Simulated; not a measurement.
# Co4S6AuNi, a composed functional +U: a self-consistent calculation at fixed positions

Program: an electronic-structure code (development build), plane waves with its own PAW datasets. The cell is a stack of two films. It was generated, and needn't be a real material.

## Input

Lengths are in Å, energies in eV and positions fractional. Keys for the starting density, mixing and convergence are left out.

```yaml
crystal:
  lattice:
    - [3.275462, -0.072134, -0.012656]
    - [0.156805, -7.011511, 0.161977]
    - [-0.02895, -0.170452, 7.494398]
  atoms:
    - { symbol: Co, position: [0.32224, 0.456545, 0.144719], spin: 3.0 }
    - { symbol: Co, position: [0.842453, 0.155066, 0.4226], spin: 3.0 }
    - { symbol: Co, position: [0.885789, 0.940645, 0.165089], spin: 3.0 }
    - { symbol: Co, position: [0.328199, 0.643169, 0.413387], spin: 3.0 }
    - { symbol: S, position: [0.887731, 0.637254, 0.181426], spin: 0.0 }
    - { symbol: S, position: [0.382044, 0.358444, 0.478961], spin: 0.0 }
    - { symbol: S, position: [0.734865, 0.225182, 0.072365], spin: 0.0 }
    - { symbol: S, position: [0.337595, 0.948281, 0.338899], spin: 0.0 }
    - { symbol: S, position: [0.433213, 0.219172, 0.717194], spin: 0.0 }
    - { symbol: S, position: [0.918092, 0.536393, 0.67303], spin: 0.0 }
    - { symbol: Au, position: [0.36919, 0.815924, 0.828173], spin: 0.0 }
    - { symbol: Ni, position: [0.91783, 0.331197, 0.851252], spin: 2.0 }
kpoints:
  mp_grid: { grid: [6, 3, 3], shift: [0.0, 0.0, 0.0] }
magnetization:
  spin_polarized: true
scf:
  occupations: { method: cold, width: 0.0191 }
hamiltonian:
  pseudopotentials: { kind: paw }
  xc:
    exchange: { pbe: { weight: 1.0, kappa: 0.537, mu: 0.2381 } }
    correlation: pbe
  hubbard:
    projectors: all-electron-ortho-atomic
    sites:
      - { species: Co, l: d, u_eff: 1.53 }
      - { species: Ni, l: d, u_eff: 4.74 }
basis:
  ecutwfc: 420
```

## Result

- Free energy: -44920.5905 eV per cell, -3743.3825 eV per atom (its zero depends on the PAW datasets)
- Energy extrapolated to zero smearing: -44920.5907 eV per cell
- Valence electrons: 141
- k-points at the start of the run: 28
- Spin: collinear
- Total spin moment of the cell: about 0.7 μB

Electrons near each atom are the smooth valence density's integral over a sphere (radii in Å: Co 1.39, S 1.32, Au 1.40, Ni 1.38). The spheres may overlap, only waves up to 11 Å⁻¹ are summed, and the values aren't ionic charges. The spin moments are the program's own, from other spheres that don't overlap.

| Atom | Electrons | Spin moment, μB |
|---|---|---|
| Co 1 | 17.46 | -0.70 |
| Co 2 | 17.11 | 0.95 |
| Co 3 | 17.66 | -0.06 |
| Co 4 | 17.26 | 0.68 |
| S 5 | 6.02 | -0.02 |
| S 6 | 6.14 | -0.03 |
| S 7 | 6.00 | 0.02 |
| S 8 | 5.94 | -0.01 |
| S 9 | 5.87 | -0.02 |
| S 10 | 5.68 | -0.02 |
| Au 11 | 17.61 | -0.01 |
| Ni 12 | 19.24 | -0.10 |

Long-wave Fourier components of the smooth valence density, as its integral over the cell times exp(-iG·r), in electrons:

| h k l | d, Å | Re | Im |
|---|---|---|---|
| 0 0 1 | 7.488 | 3.98 | -15.6 |
| 0 1 0 | 7.001 | -7.69 | -5.52 |
| 0 1 1 | 5.236 | 4.46 | -4.08 |
| 0 1 -1 | 5.000 | -6.69 | 4.49 |
| 0 0 2 | 3.744 | -11.4 | 18.3 |
| 0 2 0 | 3.500 | -4.82 | 10.9 |
| 0 1 2 | 3.367 | -2.33 | -5.98 |
| 1 0 0 | 3.273 | 7.15 | -5.39 |
| 0 1 -2 | 3.240 | -5.03 | -12.2 |
| 0 2 1 | 3.229 | -9.78 | 9.58 |
| 0 2 -1 | 3.116 | 22.0 | 63.0 |
| 1 1 0 | 3.017 | 33.2 | 4.08 |
| 1 0 -1 | 3.009 | 6.47 | 4.95 |
| 1 0 1 | 2.989 | 6.20 | 0.84 |

This state isn't known to be the ground state.
